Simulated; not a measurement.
# SbAg3, r2SCAN: a self-consistent calculation at fixed positions

Program: an electronic-structure code (development build), plane waves with its own PAW datasets. The cell matches entry 1510040 of the Crystallography Open Database, at 1.015 times its volume per atom.

## Input

Lengths are in Å, energies in eV and positions fractional. Keys for the starting density, mixing and convergence are left out.

```yaml
crystal:
  lattice:
    - [4.83670113, 0.0, 0.0]
    - [0.0, 2.99366978, 0.0]
    - [0.0, 0.0, 5.24068073]
  atoms:
    - { symbol: Sb, position: [0.0, 0.0, 0.0] }
    - { symbol: Ag, position: [0.5, 0.5, 0.17] }
    - { symbol: Ag, position: [0.0, 0.5, 0.5] }
    - { symbol: Ag, position: [0.5, 0.0, 0.65] }
kpoints:
  mp_grid: { grid: [4, 6, 4], shift: [0.0, 0.0, 0.0] }
magnetization:
  spin_polarized: false
scf:
  occupations: { method: tetrahedron }
  lower_state_search: "off"
hamiltonian:
  pseudopotentials: { kind: paw }
  xc: r2scan
basis:
  ecutwfc: 500
```

## Result

- Free energy: -29310.4679 eV per cell, -7327.6170 eV per atom (its zero depends on the PAW datasets)
- Valence electrons: 72
- k-points at the start of the run: 36
- Spin: not polarised

Electrons near each atom are the smooth valence density's integral over a sphere (radii in Å: Sb 1.40, Ag 1.40). The spheres may overlap, only waves up to 11 Å⁻¹ are summed, and the values aren't ionic charges.

| Atom | Electrons |
|---|---|
| Sb 1 | 13.14 |
| Ag 2 | 18.08 |
| Ag 3 | 18.08 |
| Ag 4 | 18.07 |

Long-wave Fourier components of the smooth valence density, as its integral over the cell times exp(-iG·r), in electrons:

| h k l | d, Å | Re | Im |
|---|---|---|---|
| 0 0 1 | 5.241 | -5.94 | -1.10 |
| 1 0 0 | 4.837 | -4.19 | 0.00 |
| 1 0 1 | 3.554 | -2.51 | 0.95 |
| 1 0 -1 | 3.554 | -2.51 | -0.95 |
| 0 1 0 | 2.994 | -3.74 | 0.00 |
| 0 0 2 | 2.620 | 9.59 | -20.3 |
| 0 1 1 | 2.599 | 7.01 | 18.9 |
| 0 1 -1 | 2.599 | 7.01 | -18.9 |
| 1 1 0 | 2.546 | -3.40 | 0.00 |
| 1 -1 0 | 2.546 | -3.40 | 0.00 |
| 2 0 0 | 2.418 | 38.7 | 0.00 |
| 1 0 2 | 2.304 | 25.2 | 17.9 |
| 1 0 -2 | 2.304 | 25.2 | -17.9 |
| 1 1 1 | 2.290 | 27.3 | -16.7 |

This state isn't known to be the ground state.
